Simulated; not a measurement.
# SNb, a composed functional: a self-consistent calculation at fixed positions

Program: an electronic-structure code (development build), plane waves with its own PAW datasets. The cell is a known structure type with other elements put in, at an estimated volume. It was generated, and needn't be a real material.

## Input

Lengths are in Å, energies in eV and positions fractional. Keys for the starting density, mixing and convergence are left out.

```yaml
crystal:
  lattice:
    - [0.0, 2.57350463, 2.57350463]
    - [2.57350463, 0.0, 2.57350463]
    - [2.57350463, 2.57350463, 0.0]
  atoms:
    - { symbol: S, position: [0.5, 0.5, 0.5] }
    - { symbol: Nb, position: [0.0, 0.0, 0.0] }
kpoints:
  mp_grid: { grid: [6, 6, 6], shift: [0.0, 0.0, 0.0] }
magnetization:
  spin_polarized: false
scf:
  occupations: { method: fermi_dirac }
  lower_state_search: "off"
hamiltonian:
  pseudopotentials: { kind: paw }
  xc:
    exchange: { pbe: { weight: 1.0, kappa: 0.654, mu: 0.2606 } }
    correlation: lyp
basis:
  ecutwfc: 420
```

## Result

- Free energy: -5482.2931 eV per cell, -2741.1466 eV per atom (its zero depends on the PAW datasets)
- Energy extrapolated to zero smearing: -5482.2523 eV per cell
- Valence electrons: 19
- k-points at the start of the run: 16
- Spin: not polarised

Electrons near each atom are the smooth valence density's integral over a sphere (radii in Å: S 1.32, Nb 1.40). The spheres may overlap, only waves up to 11 Å⁻¹ are summed, and the values aren't ionic charges.

| Atom | Electrons |
|---|---|
| S 1 | 5.71 |
| Nb 2 | 11.36 |

Long-wave Fourier components of the smooth valence density, as the integral over the cell of the density times exp(-iG·r), in electrons:

| h k l | d, Å | Re | Im |
|---|---|---|---|
| 0 0 1 | 2.972 | 4.11 | 0.00 |
| 0 1 0 | 2.972 | 4.11 | 0.00 |
| 1 0 0 | 2.972 | 4.11 | 0.00 |
| 1 1 1 | 2.972 | 4.11 | 0.00 |
| 0 1 1 | 2.574 | 7.57 | 0.00 |
| 1 0 1 | 2.574 | 7.57 | 0.00 |
| 1 1 0 | 2.574 | 7.57 | 0.00 |
| 0 1 -1 | 1.820 | 3.56 | 0.00 |
| 1 0 -1 | 1.820 | 3.56 | 0.00 |
| 1 1 2 | 1.820 | 3.56 | 0.00 |
| 1 -1 0 | 1.820 | 3.56 | 0.00 |
| 1 2 1 | 1.820 | 3.56 | 0.00 |
| 2 1 1 | 1.820 | 3.56 | 0.00 |
| 0 1 2 | 1.552 | 1.98 | 0.00 |

This state isn't known to be the ground state.
